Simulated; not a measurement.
# La6B2C6, r2SCAN: a self-consistent calculation at fixed positions

Program: an electronic-structure code (development build), plane waves with its own PAW datasets. The cell is a known structure type with other elements put in, at an estimated volume. It was generated, and needn't be a real material.

## Input

Lengths are in Å, energies in eV and positions fractional. Keys for the starting density, mixing and convergence are left out.

```yaml
crystal:
  lattice:
    - [7.279884, 0.0, 0.0]
    - [0.0, 3.693721, 0.0]
    - [0.0, 0.0, 10.318937]
  atoms:
    - { symbol: La, position: [0.49213, 0.5, 0.19895] }
    - { symbol: La, position: [0.00787, 0.5, 0.19895] }
    - { symbol: La, position: [0.99213, 0.5, 0.80105] }
    - { symbol: La, position: [0.50787, 0.5, 0.80105] }
    - { symbol: La, position: [0.25, 0.0, 0.45824] }
    - { symbol: La, position: [0.75, 0.0, 0.54176] }
    - { symbol: B, position: [0.25, 0.0, 0.0068] }
    - { symbol: B, position: [0.75, 0.0, 0.9932] }
    - { symbol: C, position: [0.4911, 0.5, 0.5655] }
    - { symbol: C, position: [0.0089, 0.5, 0.5655] }
    - { symbol: C, position: [0.9911, 0.5, 0.4345] }
    - { symbol: C, position: [0.5089, 0.5, 0.4345] }
    - { symbol: C, position: [0.25, 0.0, 0.2093] }
    - { symbol: C, position: [0.75, 0.0, 0.7907] }
kpoints:
  mp_grid: { grid: [3, 5, 2], shift: [0.5, 0.0, 0.5] }
magnetization:
  spin_polarized: false
scf:
  occupations: { method: fermi_dirac, width: 0.0758 }
  lower_state_search: "off"
hamiltonian:
  pseudopotentials: { kind: paw }
  xc: r2scan
basis:
  ecutwfc: 500
```

## Result

- Free energy: -39410.8807 eV per cell, -2815.0629 eV per atom (its zero depends on the PAW datasets)
- Energy extrapolated to zero smearing: -39410.8248 eV per cell
- Valence electrons: 96
- k-points at the start of the run: 6
- Spin: not polarised

Electrons near each atom are the smooth valence density's integral over a sphere (radii in Å: La 1.40, B 1.15, C 1.06). The spheres may overlap, only waves up to 11 Å⁻¹ are summed, and the values aren't ionic charges.

| Atom | Electrons |
|---|---|
| La 1 | 8.30 |
| La 2 | 8.30 |
| La 3 | 8.30 |
| La 4 | 8.30 |
| La 5 | 8.33 |
| La 6 | 8.33 |
| B 7 | 2.19 |
| B 8 | 2.19 |
| C 9 | 4.19 |
| C 10 | 4.19 |
| C 11 | 4.19 |
| C 12 | 4.19 |
| C 13 | 3.68 |
| C 14 | 3.68 |

Long-wave Fourier components of the smooth valence density, as its integral over the cell times exp(-iG·r), in electrons:

| h k l | d, Å | Re | Im |
|---|---|---|---|
| 0 0 1 | 10.319 | -13.2 | 0.00 |
| 1 0 1 | 5.949 | -12.9 | 0.00 |
| 1 0 -1 | 5.949 | 12.9 | 0.00 |
| 0 0 2 | 5.160 | -3.19 | 0.00 |
| 1 0 2 | 4.210 | 1.69 | 0.00 |
| 1 0 -2 | 4.210 | -1.69 | 0.00 |
| 0 1 0 | 3.694 | -13.0 | 0.00 |
| 2 0 0 | 3.640 | 12.6 | 0.00 |
| 0 1 1 | 3.478 | -1.19 | 0.00 |
| 0 1 -1 | 3.478 | -1.19 | 0.00 |
| 0 0 3 | 3.440 | -26.8 | 0.00 |
| 2 0 1 | 3.433 | 1.16 | 0.00 |
| 2 0 -1 | 3.433 | 1.16 | 0.00 |
| 1 1 1 | 3.138 | -6.74 | 0.00 |

This state isn't known to be the ground state.
